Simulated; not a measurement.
# Cd2Pr, a composed functional: a self-consistent calculation at fixed positions

Program: an electronic-structure code (development build), plane waves with its own PAW datasets. The cell is strained, with displaced atoms. It was generated, and needn't be a real material.

## Input

Lengths are in Å, energies in eV and positions fractional. Keys for the starting density, mixing and convergence are left out.

```yaml
crystal:
  lattice:
    - [5.02006, 0.004997, -0.005061]
    - [-2.505703, 4.331694, 0.005675]
    - [-0.003457, 0.002481, 3.41933]
  atoms:
    - { symbol: Cd, position: [0.338951, 0.681971, 0.411051] }
    - { symbol: Cd, position: [0.648563, 0.337889, 0.560794] }
    - { symbol: Pr, position: [0.986883, 0.005788, 0.997941] }
kpoints:
  mp_grid: { grid: [4, 4, 5], shift: [0.5, 0.5, 0.0] }
magnetization:
  spin_polarized: false
scf:
  occupations: { method: fermi_dirac, width: 0.0225 }
  lower_state_search: "off"
hamiltonian:
  pseudopotentials: { kind: paw }
  xc: { exchange: b88, correlation: lda }
basis:
  ecutwfc: 420
```

## Result

- Free energy: -23683.2725 eV per cell, -7894.4242 eV per atom (its zero depends on the PAW datasets)
- Energy extrapolated to zero smearing: -23683.2567 eV per cell
- Valence electrons: 53
- k-points at the start of the run: 40
- Spin: not polarised

Electrons near each atom are the smooth valence density's integral over a sphere (radii in Å: Cd 1.40, Pr 1.40). The spheres may overlap, only waves up to 11 Å⁻¹ are summed, and the values aren't ionic charges.

| Atom | Electrons |
|---|---|
| Cd 1 | 18.88 |
| Cd 2 | 18.88 |
| Pr 3 | 10.51 |

Long-wave Fourier components of the smooth valence density, as its integral over the cell times exp(-iG·r), in electrons:

| h k l | d, Å | Re | Im |
|---|---|---|---|
| 1 0 0 | 4.348 | -10.0 | -0.03 |
| 1 -1 0 | 4.340 | -6.77 | -0.54 |
| 0 1 0 | 4.334 | -6.97 | 0.66 |
| 0 0 1 | 3.419 | -19.4 | -2.23 |
| 1 -1 -1 | 2.689 | 5.00 | 0.51 |
| 1 0 -1 | 2.689 | 26.5 | -0.75 |
| 1 0 1 | 2.686 | 7.82 | 0.85 |
| 0 1 1 | 2.686 | 25.1 | 0.42 |
| 1 -1 1 | 2.683 | 24.6 | 4.44 |
| 0 1 -1 | 2.683 | 5.17 | -0.30 |
| 2 -1 0 | 2.510 | 27.2 | 4.11 |
| 1 1 0 | 2.506 | 27.5 | -0.34 |
| 1 -2 0 | 2.502 | 27.2 | 4.46 |
| 2 0 0 | 2.174 | -4.29 | -0.07 |

This state isn't known to be the ground state.
